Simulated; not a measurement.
# Br4S4, r2SCAN: a self-consistent calculation at fixed positions

Program: an electronic-structure code (development build), plane waves with its own PAW datasets. The cell is a known structure type with other elements put in, at an estimated volume, with no exact symmetry. It was generated, and needn't be a real material.

## Input

Lengths are in Å, energies in eV and positions fractional. Keys for the starting density, mixing and convergence are left out.

```yaml
crystal:
  lattice:
    - [-13.66472972, 0.098249, -0.06797171]
    - [0.03793326, -3.34688315, 2.5900342]
    - [-0.01150478, 3.39852152, 2.65686458]
  atoms:
    - { symbol: Br, position: [0.857999, 0.99228, 0.026276] }
    - { symbol: Br, position: [0.164538, 0.030779, 0.948784] }
    - { symbol: Br, position: [0.654047, 0.510196, 0.581194] }
    - { symbol: Br, position: [0.331545, 0.591378, 0.463003] }
    - { symbol: S, position: [0.95086, 0.170923, 0.436939] }
    - { symbol: S, position: [0.05418, 0.406712, 0.154253] }
    - { symbol: S, position: [0.532436, 0.644487, 0.893205] }
    - { symbol: S, position: [0.445643, 0.933478, 0.727767] }
kpoints:
  mp_grid: { grid: [2, 5, 4], shift: [0.0, 0.5, 0.5] }
magnetization:
  spin_polarized: false
scf:
  occupations: { method: fermi_dirac }
  lower_state_search: "off"
hamiltonian:
  pseudopotentials: { kind: paw }
  xc: r2scan
total_charge: -2
basis:
  ecutwfc: 500
```

## Result

- Free energy: -14785.1928 eV per cell, -1848.1491 eV per atom (its zero depends on the PAW datasets)
- Energy extrapolated to zero smearing: -14785.0808 eV per cell
- Valence electrons: 54
- k-points at the start of the run: 20
- Spin: not polarised

Electrons near each atom are the smooth valence density's integral over a sphere (radii in Å: Br 1.40, S 1.32). The spheres may overlap, only waves up to 11 Å⁻¹ are summed, and the values aren't ionic charges.

| Atom | Electrons |
|---|---|
| Br 1 | 6.27 |
| Br 2 | 6.19 |
| Br 3 | 6.30 |
| Br 4 | 6.25 |
| S 5 | 5.41 |
| S 6 | 5.35 |
| S 7 | 5.70 |
| S 8 | 5.61 |

Long-wave Fourier components of the smooth valence density, as its integral over the cell times exp(-iG·r), in electrons:

| h k l | d, Å | Re | Im |
|---|---|---|---|
| 1 0 0 | 13.663 | 0.43 | -1.84 |
| 2 0 0 | 6.832 | 7.50 | 1.08 |
| 3 0 0 | 4.554 | -0.53 | 1.82 |
| 0 0 1 | 4.181 | 1.40 | 3.32 |
| 0 1 0 | 4.101 | 0.38 | 1.13 |
| 1 0 1 | 3.999 | 4.30 | -10.8 |
| 1 0 -1 | 3.997 | 5.79 | 9.65 |
| 1 -1 0 | 3.947 | 5.37 | 9.98 |
| 1 1 0 | 3.910 | 7.57 | -11.2 |
| 2 0 1 | 3.568 | 3.30 | -2.96 |
| 2 0 -1 | 3.565 | -0.24 | -4.30 |
| 2 -1 0 | 3.543 | 1.55 | 7.43 |
| 2 1 0 | 3.490 | -1.39 | 5.04 |
| 4 0 0 | 3.416 | -4.83 | 1.35 |

This state isn't known to be the ground state.
